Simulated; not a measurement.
# Ba4Si4N8, r2SCAN: a self-consistent calculation at fixed positions

Program: an electronic-structure code (development build), plane waves with its own PAW datasets. The cell is strained, with displaced atoms. It was generated, and needn't be a real material.

## Input

Lengths are in Å, energies in eV and positions fractional. Keys for the starting density, mixing and convergence are left out.

```yaml
crystal:
  lattice:
    - [5.667799, -0.025861, 0.086515]
    - [2.860109, -5.844894, 0.003592]
    - [-0.117087, -0.052967, -7.908033]
  atoms:
    - { symbol: Ba, position: [0.339306, 0.331863, 0.940682] }
    - { symbol: Ba, position: [0.16912, 0.670523, 0.43384] }
    - { symbol: Ba, position: [0.670832, 0.669602, 0.066227] }
    - { symbol: Ba, position: [0.841407, 0.328477, 0.562805] }
    - { symbol: Si, position: [0.050753, 0.899149, 0.857907] }
    - { symbol: Si, position: [0.454064, 0.095058, 0.365443] }
    - { symbol: Si, position: [0.94245, 0.104471, 0.142143] }
    - { symbol: Si, position: [0.53972, 0.901371, 0.644238] }
    - { symbol: "N", position: [0.398334, 0.196667, 0.577868] }
    - { symbol: "N", position: [0.101929, 0.799447, 0.078021] }
    - { symbol: "N", position: [0.601534, 0.796295, 0.419859] }
    - { symbol: "N", position: [0.89857, 0.202043, 0.914682] }
    - { symbol: "N", position: [0.340836, 0.803008, 0.742778] }
    - { symbol: "N", position: [0.148411, 0.19925, 0.255075] }
    - { symbol: "N", position: [0.651395, 0.19847, 0.242427] }
    - { symbol: "N", position: [0.85115, 0.799628, 0.750696] }
kpoints:
  mp_grid: { grid: [4, 3, 3], shift: [0.0, 0.0, 0.0] }
magnetization:
  spin_polarized: false
scf:
  occupations: { method: fermi_dirac, width: 0.0123 }
  lower_state_search: "off"
hamiltonian:
  pseudopotentials: { kind: paw }
  xc: r2scan
basis:
  ecutwfc: 500
```

## Result

- Free energy: -29513.5982 eV per cell, -1844.5999 eV per atom (its zero depends on the PAW datasets)
- Energy extrapolated to zero smearing: -29513.5982 eV per cell
- Valence electrons: 96
- k-points at the start of the run: 19
- Spin: not polarised

Electrons near each atom are the smooth valence density's integral over a sphere (radii in Å: Ba 1.40, Si 1.40, N 1.02). The spheres may overlap, only waves up to 11 Å⁻¹ are summed, and the values aren't ionic charges.

| Atom | Electrons |
|---|---|
| Ba 1 | 7.37 |
| Ba 2 | 7.37 |
| Ba 3 | 7.37 |
| Ba 4 | 7.37 |
| Si 5 | 5.29 |
| Si 6 | 5.24 |
| Si 7 | 5.20 |
| Si 8 | 5.26 |
| N 9 | 5.08 |
| N 10 | 5.02 |
| N 11 | 5.03 |
| N 12 | 5.00 |
| N 13 | 5.11 |
| N 14 | 5.08 |
| N 15 | 5.08 |
| N 16 | 5.09 |

Long-wave Fourier components of the smooth valence density, as the integral over the cell of the density times exp(-iG·r), in electrons:

| h k l | d, Å | Re | Im |
|---|---|---|---|
| 0 0 1 | 7.905 | -0.21 | -0.23 |
| 0 1 0 | 5.831 | 6.60 | 0.06 |
| 1 1 0 | 5.115 | 0.24 | -0.19 |
| 1 0 0 | 5.077 | 0.39 | -0.13 |
| 0 1 1 | 4.724 | -4.76 | 0.17 |
| 0 1 -1 | 4.662 | 4.00 | -0.54 |
| 1 0 -1 | 4.338 | 6.26 | 0.40 |
| 1 1 -1 | 4.337 | 6.74 | 0.92 |
| 1 1 1 | 4.253 | 6.89 | 1.39 |
| 1 0 1 | 4.209 | 6.69 | 1.10 |
| 0 0 2 | 3.952 | 4.97 | -0.34 |
| 0 1 2 | 3.293 | -8.38 | -0.36 |
| 0 1 -2 | 3.251 | -8.45 | -0.01 |
| 1 2 0 | 3.220 | -0.15 | 0.00 |

This state isn't known to be the ground state.
